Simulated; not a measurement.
# Os2B4, PBE: a self-consistent calculation at fixed positions

Program: an electronic-structure code (development build), plane waves with its own PAW datasets. The cell is strained, with displaced atoms. It was generated, and needn't be a real material.

## Input

Lengths are in Å, energies in eV and positions fractional. Keys for the starting density, mixing and convergence are left out.

```yaml
crystal:
  lattice:
    - [4.77115, 0.001451, -1.1e-05]
    - [0.00089, 2.914574, -0.006623]
    - [-9.0e-06, -0.009446, 4.171566]
  atoms:
    - { symbol: Os, position: [0.245403, 0.258013, 0.160816] }
    - { symbol: Os, position: [0.750483, 0.759583, 0.843103] }
    - { symbol: B, position: [0.058925, 0.242929, 0.63224] }
    - { symbol: B, position: [0.44, 0.243872, 0.642489] }
    - { symbol: B, position: [0.565589, 0.766345, 0.358472] }
    - { symbol: B, position: [0.93453, 0.734977, 0.371456] }
kpoints:
  mp_grid: { grid: [4, 6, 4], shift: [0.0, 0.0, 0.5] }
magnetization:
  spin_polarized: false
scf:
  occupations: { method: fermi_dirac, width: 0.011 }
  lower_state_search: "off"
hamiltonian:
  pseudopotentials: { kind: paw }
  xc: pbe
basis:
  ecutwfc: 420
```

## Result

- Free energy: -23393.8112 eV per cell, -3898.9685 eV per atom (its zero depends on the PAW datasets)
- Energy extrapolated to zero smearing: -23393.8108 eV per cell
- Valence electrons: 44
- k-points at the start of the run: 48
- Spin: not polarised

Electrons near each atom are the smooth valence density's integral over a sphere (radii in Å: Os 1.40, B 1.15). The spheres may overlap, only waves up to 11 Å⁻¹ are summed, and the values aren't ionic charges.

| Atom | Electrons |
|---|---|
| Os 1 | 15.21 |
| Os 2 | 15.25 |
| B 3 | 3.28 |
| B 4 | 3.22 |
| B 5 | 3.24 |
| B 6 | 3.32 |

Long-wave Fourier components of the smooth valence density, as the integral over the cell of the density times exp(-iG·r), in electrons:

| h k l | d, Å | Re | Im |
|---|---|---|---|
| 1 0 0 | 4.771 | 0.41 | 0.15 |
| 0 0 1 | 4.171 | 7.46 | -0.12 |
| 1 0 -1 | 3.140 | 14.3 | 0.31 |
| 1 0 1 | 3.140 | -14.3 | -0.08 |
| 0 1 0 | 2.915 | 0.21 | 0.00 |
| 1 1 0 | 2.488 | -16.1 | 0.59 |
| 1 -1 0 | 2.486 | 15.7 | 0.96 |
| 0 1 -1 | 2.394 | 8.92 | -0.58 |
| 2 0 0 | 2.386 | -11.2 | -0.35 |
| 0 1 1 | 2.384 | -8.88 | 0.82 |
| 1 1 -1 | 2.140 | -5.13 | 0.05 |
| 1 -1 1 | 2.139 | 5.71 | 0.42 |
| 1 1 1 | 2.133 | -5.57 | 0.47 |
| 1 -1 -1 | 2.132 | 5.32 | 0.44 |

This state isn't known to be the ground state.
